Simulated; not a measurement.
# Se6Zr2, r2SCAN: a self-consistent calculation at fixed positions

Program: an electronic-structure code (development build), plane waves with its own PAW datasets. The cell is strained, with displaced atoms. It was generated, and needn't be a real material.

## Input

Lengths are in Å, energies in eV and positions fractional. Keys for the starting density, mixing and convergence are left out.

```yaml
crystal:
  lattice:
    - [5.492405, 0.080975, -0.041696]
    - [0.056101, 3.639848, 0.013356]
    - [-1.320094, 0.014961, 9.495341]
  atoms:
    - { symbol: Se, position: [0.755886, 0.207809, 0.567547] }
    - { symbol: Se, position: [0.230112, 0.703365, 0.437885] }
    - { symbol: Zr, position: [0.294419, 0.256761, 0.660546] }
    - { symbol: Zr, position: [0.700898, 0.728739, 0.33651] }
    - { symbol: Se, position: [0.455241, 0.197521, 0.166758] }
    - { symbol: Se, position: [0.542845, 0.72414, 0.826757] }
    - { symbol: Se, position: [0.867866, 0.220227, 0.177987] }
    - { symbol: Se, position: [0.131597, 0.758719, 0.815389] }
kpoints:
  mp_grid: { grid: [4, 5, 2], shift: [0.5, 0.0, 0.0] }
magnetization:
  spin_polarized: false
scf:
  occupations: { method: fermi_dirac, width: 0.019 }
  lower_state_search: "off"
hamiltonian:
  pseudopotentials: { kind: paw }
  xc: r2scan
basis:
  ecutwfc: 500
```

## Result

- Free energy: -41267.8693 eV per cell, -5158.4837 eV per atom (its zero depends on the PAW datasets)
- Energy extrapolated to zero smearing: -41267.8693 eV per cell
- Valence electrons: 120
- k-points at the start of the run: 20
- Spin: not polarised

Electrons near each atom are the smooth valence density's integral over a sphere (radii in Å: Se 1.40, Zr 1.40). The spheres may overlap, only waves up to 11 Å⁻¹ are summed, and the values aren't ionic charges.

| Atom | Electrons |
|---|---|
| Se 1 | 15.12 |
| Se 2 | 15.15 |
| Zr 3 | 10.12 |
| Zr 4 | 10.03 |
| Se 5 | 15.22 |
| Se 6 | 15.23 |
| Se 7 | 15.25 |
| Se 8 | 15.30 |

Long-wave Fourier components of the smooth valence density, as its integral over the cell times exp(-iG·r), in electrons:

| h k l | d, Å | Re | Im |
|---|---|---|---|
| 0 0 1 | 9.485 | -12.2 | 0.95 |
| 1 0 0 | 5.432 | -11.1 | -0.12 |
| 1 0 -1 | 5.040 | -19.8 | 0.78 |
| 0 0 2 | 4.742 | -21.0 | -2.09 |
| 1 0 1 | 4.444 | 10.2 | 0.12 |
| 1 0 -2 | 3.861 | -8.27 | -1.01 |
| 0 1 0 | 3.639 | 3.28 | 0.54 |
| 0 1 1 | 3.406 | -17.3 | -3.71 |
| 0 1 -1 | 3.389 | 23.6 | 2.80 |
| 1 0 2 | 3.340 | 18.2 | 0.33 |
| 0 0 3 | 3.162 | -39.0 | -1.95 |
| 1 1 0 | 3.067 | 20.3 | 5.68 |
| 1 1 -1 | 2.985 | -12.3 | -10.5 |
| 1 -1 0 | 2.981 | -19.9 | 4.67 |

This state isn't known to be the ground state.
